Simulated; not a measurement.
# Cu2Sn8Zr4, a composed functional: a self-consistent calculation at fixed positions

Program: an electronic-structure code (development build), plane waves with its own PAW datasets. The cell is a known structure type with other elements put in, then strained and with its atoms displaced. It was generated, and needn't be a real material.

## Input

Lengths are in Å, energies in eV and positions fractional. Keys for the starting density, mixing and convergence are left out.

```yaml
crystal:
  lattice:
    - [4.07941, -0.010843, 0.052117]
    - [2.087227, -17.132716, 0.009992]
    - [-0.051992, -0.003657, -3.986058]
  atoms:
    - { symbol: Cu, position: [0.746524, 0.496518, 0.68831] }
    - { symbol: Cu, position: [0.270922, 0.506127, 0.209968] }
    - { symbol: Sn, position: [0.457019, 0.052645, 0.763338] }
    - { symbol: Sn, position: [0.540606, 0.952829, 0.219927] }
    - { symbol: Sn, position: [0.250242, 0.591802, 0.840434] }
    - { symbol: Sn, position: [0.778492, 0.404264, 0.201419] }
    - { symbol: Sn, position: [0.852179, 0.222424, 0.743787] }
    - { symbol: Sn, position: [0.083637, 0.764683, 0.232753] }
    - { symbol: Sn, position: [0.593397, 0.771897, 0.69873] }
    - { symbol: Sn, position: [0.291999, 0.224823, 0.232529] }
    - { symbol: Zr, position: [0.25178, 0.358601, 0.788522] }
    - { symbol: Zr, position: [0.665733, 0.663754, 0.127449] }
    - { symbol: Zr, position: [0.028706, 0.900688, 0.786811] }
    - { symbol: Zr, position: [0.956485, 0.089182, 0.29965] }
kpoints:
  mp_grid: { grid: [5, 1, 5], shift: [0.5, 0.5, 0.5] }
magnetization:
  spin_polarized: false
scf:
  occupations: { method: fermi_dirac, width: 0.137 }
  lower_state_search: "off"
hamiltonian:
  pseudopotentials: { kind: paw }
  xc: { exchange: slater, correlation: vwn5 }
basis:
  ecutwfc: 420
```

## Result

- Free energy: -76464.0845 eV per cell, -5461.7203 eV per atom (its zero depends on the PAW datasets)
- Energy extrapolated to zero smearing: -76463.9303 eV per cell
- Valence electrons: 198
- k-points at the start of the run: 13
- Spin: not polarised

Electrons near each atom are the smooth valence density's integral over a sphere (radii in Å: Cu 1.40, Sn 1.40, Zr 1.40). The spheres may overlap, only waves up to 11 Å⁻¹ are summed, and the values aren't ionic charges.

| Atom | Electrons |
|---|---|
| Cu 1 | 18.66 |
| Cu 2 | 18.98 |
| Sn 3 | 12.67 |
| Sn 4 | 12.68 |
| Sn 5 | 12.89 |
| Sn 6 | 12.66 |
| Sn 7 | 12.54 |
| Sn 8 | 12.68 |
| Sn 9 | 12.72 |
| Sn 10 | 12.57 |
| Zr 11 | 10.15 |
| Zr 12 | 10.53 |
| Zr 13 | 10.12 |
| Zr 14 | 10.20 |

Long-wave Fourier components of the smooth valence density, as its integral over the cell times exp(-iG·r), in electrons:

| h k l | d, Å | Re | Im |
|---|---|---|---|
| 0 1 0 | 17.127 | -20.7 | 1.35 |
| 0 2 0 | 8.563 | 18.6 | -2.05 |
| 0 3 0 | 5.709 | -21.3 | -5.39 |
| 0 4 0 | 4.282 | 35.7 | 3.40 |
| 1 1 0 | 4.052 | -4.15 | -4.47 |
| 1 0 0 | 4.047 | -5.20 | -1.59 |
| 0 0 1 | 3.985 | 14.5 | 0.03 |
| 0 1 1 | 3.883 | -7.21 | 4.59 |
| 0 1 -1 | 3.880 | -6.92 | 4.51 |
| 1 2 0 | 3.847 | -20.8 | 4.06 |
| 1 -1 0 | 3.834 | -0.89 | 8.67 |
| 0 2 1 | 3.616 | 1.49 | -2.07 |
| 0 2 -1 | 3.610 | 0.89 | -1.99 |
| 1 3 0 | 3.513 | 3.31 | 0.57 |

This state isn't known to be the ground state.
